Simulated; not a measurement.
# Cu2Rh4S8, r2SCAN: a self-consistent calculation at fixed positions

Program: an electronic-structure code (development build), plane waves with its own PAW datasets. The cell is strained, with displaced atoms. It was generated, and needn't be a real material.

## Input

Lengths are in Å, energies in eV and positions fractional. Keys for the starting density, mixing and convergence are left out.

```yaml
crystal:
  lattice:
    - [-0.025215, 4.994206, 4.912104]
    - [4.895177, -0.006175, 4.893064]
    - [4.80829, 4.888279, 0.080712]
  atoms:
    - { symbol: Cu, position: [0.984624, 0.005424, 0.950571] }
    - { symbol: Cu, position: [0.211188, 0.282775, 0.206345] }
    - { symbol: Rh, position: [0.628106, 0.634987, 0.582223] }
    - { symbol: Rh, position: [0.096966, 0.639719, 0.59623] }
    - { symbol: Rh, position: [0.673603, 0.574512, 0.131081] }
    - { symbol: Rh, position: [0.585591, 0.126296, 0.66205] }
    - { symbol: S, position: [0.376002, 0.358363, 0.404603] }
    - { symbol: S, position: [0.416713, 0.858978, 0.845493] }
    - { symbol: S, position: [0.361032, 0.364353, 0.877245] }
    - { symbol: S, position: [0.866592, 0.42566, 0.857585] }
    - { symbol: S, position: [0.807638, 0.395796, 0.389619] }
    - { symbol: S, position: [0.856908, 0.875999, 0.868088] }
    - { symbol: S, position: [0.350198, 0.85462, 0.38588] }
    - { symbol: S, position: [0.934936, 0.848205, 0.373688] }
kpoints:
  mp_grid: { grid: [3, 3, 3], shift: [0.0, 0.0, 0.5] }
magnetization:
  spin_polarized: false
scf:
  occupations: { method: fermi_dirac, width: 0.0811 }
  lower_state_search: "off"
hamiltonian:
  pseudopotentials: { kind: paw }
  xc: r2scan
basis:
  ecutwfc: 500
```

## Result

- Free energy: -46171.4460 eV per cell, -3297.9604 eV per atom (its zero depends on the PAW datasets)
- Energy extrapolated to zero smearing: -46171.3735 eV per cell
- Valence electrons: 154
- k-points at the start of the run: 14
- Spin: not polarised

Electrons near each atom are the smooth valence density's integral over a sphere (radii in Å: Cu 1.40, Rh 1.40, S 1.32). The spheres may overlap, only waves up to 11 Å⁻¹ are summed, and the values aren't ionic charges.

| Atom | Electrons |
|---|---|
| Cu 1 | 18.90 |
| Cu 2 | 19.14 |
| Rh 3 | 16.51 |
| Rh 4 | 17.17 |
| Rh 5 | 16.95 |
| Rh 6 | 16.76 |
| S 7 | 5.45 |
| S 8 | 5.55 |
| S 9 | 6.01 |
| S 10 | 5.83 |
| S 11 | 6.20 |
| S 12 | 5.80 |
| S 13 | 5.46 |
| S 14 | 5.96 |

Long-wave Fourier components of the smooth valence density, as its integral over the cell times exp(-iG·r), in electrons:

| h k l | d, Å | Re | Im |
|---|---|---|---|
| 1 0 0 | 5.702 | 2.74 | 7.89 |
| 0 1 0 | 5.674 | -10.1 | 3.22 |
| 1 1 1 | 5.665 | -12.8 | -2.05 |
| 0 0 1 | 5.541 | -3.36 | 8.04 |
| 1 0 1 | 4.943 | 3.27 | -2.66 |
| 0 1 1 | 4.863 | 3.27 | 2.75 |
| 1 1 0 | 4.861 | -5.54 | 0.37 |
| 1 -1 0 | 3.507 | 28.1 | -7.40 |
| 2 1 1 | 3.502 | 27.1 | 5.34 |
| 1 2 1 | 3.461 | 29.6 | 11.9 |
| 0 1 -1 | 3.431 | 28.2 | -25.9 |
| 1 1 2 | 3.427 | 24.5 | 18.0 |
| 1 0 -1 | 3.416 | 29.6 | 3.47 |
| 2 0 1 | 3.004 | 4.49 | 45.2 |

This state isn't known to be the ground state.
